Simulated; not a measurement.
# CaGe3B, PBE with spin-orbit coupling: a self-consistent calculation at fixed positions

Program: an electronic-structure code (development build), plane waves with its own PAW datasets. The cell is a known structure type with other elements put in, at an estimated volume. It was generated, and needn't be a real material.

## Input

Lengths are in Å, energies in eV and positions fractional. Keys for the starting density, mixing and convergence are left out.

```yaml
crystal:
  lattice:
    - [4.224738, 0.0, 0.0]
    - [0.0, 4.224738, 0.0]
    - [0.0, 0.0, 4.224738]
  atoms:
    - { symbol: Ca, position: [0.0, 0.0, 0.0] }
    - { symbol: Ge, position: [0.0, 0.5, 0.5] }
    - { symbol: Ge, position: [0.5, 0.0, 0.5] }
    - { symbol: Ge, position: [0.5, 0.5, 0.0] }
    - { symbol: B, position: [0.5, 0.5, 0.5] }
kpoints:
  mp_grid: { grid: [4, 4, 4], shift: [0.0, 0.0, 0.0] }
magnetization:
  noncollinear: true
  spin_orbit: true
scf:
  occupations: { method: fermi_dirac, width: 0.0284 }
hamiltonian:
  pseudopotentials: { kind: paw_fr }
  xc: pbe
basis:
  ecutwfc: 420
```

## Result

- Free energy: -14854.6076 eV per cell, -2970.9215 eV per atom (its zero depends on the PAW datasets)
- Energy extrapolated to zero smearing: -14854.6051 eV per cell
- Valence electrons: 55
- k-points at the start of the run: 10
- Spin: spinor wavefunctions, with every site's spin moment under 0.01 μB

Electrons near each atom are the smooth valence density's integral over a sphere (radii in Å: Ca 1.40, Ge 1.40, B 1.15). The spheres may overlap, only waves up to 11 Å⁻¹ are summed, and the values aren't ionic charges.

| Atom | Electrons |
|---|---|
| Ca 1 | 8.62 |
| Ge 2 | 13.20 |
| Ge 3 | 13.20 |
| Ge 4 | 13.20 |
| B 5 | 3.17 |

Long-wave Fourier components of the smooth valence density, as its integral over the cell times exp(-iG·r), in electrons:

| h k l | d, Å | Re | Im |
|---|---|---|---|
| 0 0 1 | 4.225 | -6.20 | 0.00 |
| 0 1 0 | 4.225 | -6.20 | 0.00 |
| 1 0 0 | 4.225 | -6.20 | 0.00 |
| 0 1 1 | 2.987 | -2.67 | 0.00 |
| 0 1 -1 | 2.987 | -2.67 | 0.00 |
| 1 0 1 | 2.987 | -2.67 | 0.00 |
| 1 0 -1 | 2.987 | -2.67 | 0.00 |
| 1 1 0 | 2.987 | -2.67 | 0.00 |
| 1 -1 0 | 2.987 | -2.67 | 0.00 |
| 1 1 1 | 2.439 | 29.1 | 0.00 |
| 1 1 -1 | 2.439 | 29.1 | 0.00 |
| 1 -1 1 | 2.439 | 29.1 | 0.00 |
| 1 -1 -1 | 2.439 | 29.1 | 0.00 |
| 0 0 2 | 2.112 | 27.3 | 0.00 |

This state isn't known to be the ground state.
